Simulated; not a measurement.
# BaAlAsH, a composed functional: a self-consistent calculation at fixed positions

Program: an electronic-structure code (development build), plane waves with its own PAW datasets. The cell is a known structure type with other elements put in, then strained and with its atoms displaced. It was generated, and needn't be a real material.

## Input

Lengths are in Å, energies in eV and positions fractional. Keys for the starting density, mixing and convergence are left out.

```yaml
crystal:
  lattice:
    - [2.154615, 3.768634, 0.001074]
    - [-2.164383, 3.774274, 0.006233]
    - [-0.006193, 0.005064, 5.210409]
  atoms:
    - { symbol: Ba, position: [0.006919, 0.000649, 0.992298] }
    - { symbol: Al, position: [0.662093, 0.674989, 0.549278] }
    - { symbol: As, position: [0.342397, 0.340431, 0.460552] }
    - { symbol: H, position: [0.657198, 0.670782, 0.867382] }
kpoints:
  mp_grid: { grid: [5, 5, 4], shift: [0.5, 0.5, 0.5] }
magnetization:
  spin_polarized: false
scf:
  occupations: { method: fermi_dirac }
  lower_state_search: "off"
hamiltonian:
  pseudopotentials: { kind: paw }
  xc:
    exchange: { pbe: { weight: 1.0, kappa: 0.908, mu: 0.174 } }
    correlation: lyp
basis:
  ecutwfc: 420
```

## Result

- Free energy: -11284.2566 eV per cell, -2821.0642 eV per atom (its zero depends on the PAW datasets)
- Energy extrapolated to zero smearing: -11284.2224 eV per cell
- Valence electrons: 29
- k-points at the start of the run: 50
- Spin: not polarised

Electrons near each atom are the smooth valence density's integral over a sphere (radii in Å: Ba 1.40, Al 1.40, As 1.40, H 0.66). The spheres may overlap, only waves up to 11 Å⁻¹ are summed, and the values aren't ionic charges.

| Atom | Electrons |
|---|---|
| Ba 1 | 7.40 |
| Al 2 | 2.26 |
| As 3 | 14.18 |
| H 4 | 0.72 |

Long-wave Fourier components of the smooth valence density, as its integral over the cell times exp(-iG·r), in electrons:

| h k l | d, Å | Re | Im |
|---|---|---|---|
| 0 0 1 | 5.210 | -7.04 | -1.69 |
| 1 1 0 | 3.771 | -0.83 | 8.67 |
| 0 1 0 | 3.752 | -2.25 | -8.06 |
| 1 0 0 | 3.744 | -2.52 | -8.25 |
| 1 1 1 | 3.058 | 10.5 | -8.39 |
| 1 1 -1 | 3.052 | 4.67 | -10.1 |
| 0 1 1 | 3.049 | 6.08 | 9.53 |
| 1 0 -1 | 3.042 | 11.6 | 6.98 |
| 0 1 -1 | 3.041 | 11.5 | 7.15 |
| 1 0 1 | 3.039 | 6.21 | 9.28 |
| 0 0 2 | 2.605 | 10.5 | 5.10 |
| 1 2 0 | 2.175 | 9.65 | -1.20 |
| 2 1 0 | 2.171 | 9.59 | -1.29 |
| 1 -1 0 | 2.159 | 9.63 | -0.10 |

This state isn't known to be the ground state.
